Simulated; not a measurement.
# W2Fe2O8, PBE +U: a self-consistent calculation at fixed positions

Program: an electronic-structure code (development build), plane waves with its own PAW datasets. The cell matches entry 1568792 of the Crystallography Open Database, at 1.004 times its volume per atom.

## Input

Lengths are in Å, energies in eV and positions fractional. Keys for the starting density, mixing and convergence are left out.

```yaml
crystal:
  lattice:
    - [4.93966138, 0.0, 0.0]
    - [0.0, 5.73209076, 0.0]
    - [-0.00741983, 0.0, 4.96023863]
  atoms:
    - { symbol: W, position: [0.0, 0.17719, 0.25] }
    - { symbol: W, position: [0.0, 0.82281, 0.75] }
    - { symbol: Fe, position: [0.5, 0.32171, 0.75] }
    - { symbol: Fe, position: [0.5, 0.67829, 0.25] }
    - { symbol: O, position: [0.1518, 0.1974, 0.8882] }
    - { symbol: O, position: [0.8482, 0.1974, 0.6118] }
    - { symbol: O, position: [0.8482, 0.8026, 0.1118] }
    - { symbol: O, position: [0.1518, 0.8026, 0.3882] }
    - { symbol: O, position: [0.22834, 0.28754, 0.29937] }
    - { symbol: O, position: [0.77166, 0.28754, 0.20063] }
    - { symbol: O, position: [0.77166, 0.71246, 0.70063] }
    - { symbol: O, position: [0.22834, 0.71246, 0.79937] }
kpoints:
  mp_grid: { grid: [4, 3, 4], shift: [0.0, 0.0, 0.0] }
magnetization:
  spin_polarized: true
scf:
  occupations: { method: fermi_dirac }
hamiltonian:
  pseudopotentials: { kind: paw }
  xc: pbe
  hubbard:
    projectors: all-electron-ortho-atomic
    sites: [{ species: Fe, l: d, u_eff: 1.12 }]
basis:
  ecutwfc: 420
```

## Result

- Free energy: -34219.8649 eV per cell, -2851.6554 eV per atom (its zero depends on the PAW datasets)
- Energy extrapolated to zero smearing: -34219.8521 eV per cell
- Valence electrons: 108
- k-points at the start of the run: 20
- Spin: collinear
- Total spin moment of the cell: about 8.0 μB

Electrons near each atom are the smooth valence density's integral over a sphere (radii in Å: W 1.40, Fe 1.40, O 0.95). The spheres may overlap, only waves up to 11 Å⁻¹ are summed, and the values aren't ionic charges. The spin moments are the program's own, from other spheres that don't overlap.

| Atom | Electrons | Spin moment, μB |
|---|---|---|
| W 1 | 18.25 | 0.01 |
| W 2 | 18.25 | 0.01 |
| Fe 3 | 15.20 | 3.11 |
| Fe 4 | 15.20 | 3.11 |
| O 5 | 5.76 | 0.15 |
| O 6 | 5.76 | 0.15 |
| O 7 | 5.76 | 0.15 |
| O 8 | 5.76 | 0.15 |
| O 9 | 6.92 | 0.03 |
| O 10 | 6.92 | 0.03 |
| O 11 | 6.92 | 0.03 |
| O 12 | 6.92 | 0.03 |

Long-wave Fourier components of the smooth valence density, as the integral over the cell of the density times exp(-iG·r), in electrons:

| h k l | d, Å | Re | Im |
|---|---|---|---|
| 0 1 0 | 5.732 | -0.27 | 0.00 |
| 1 0 0 | 4.940 | 9.21 | 0.00 |
| 0 1 1 | 3.751 | 0.49 | 0.00 |
| 0 1 -1 | 3.751 | -0.49 | 0.00 |
| 1 1 0 | 3.742 | 21.9 | 0.00 |
| 1 -1 0 | 3.742 | 21.9 | 0.00 |
| 1 1 -1 | 2.989 | 23.9 | 0.00 |
| 1 -1 -1 | 2.989 | -23.9 | 0.00 |
| 1 1 1 | 2.986 | -34.7 | 0.00 |
| 1 -1 1 | 2.986 | 34.7 | 0.00 |
| 0 2 0 | 2.866 | -51.5 | 0.00 |
| 0 2 1 | 2.482 | -12.2 | 0.00 |
| 0 2 -1 | 2.482 | 12.2 | 0.00 |
| 0 0 2 | 2.480 | -42.0 | 0.00 |

This state isn't known to be the ground state.
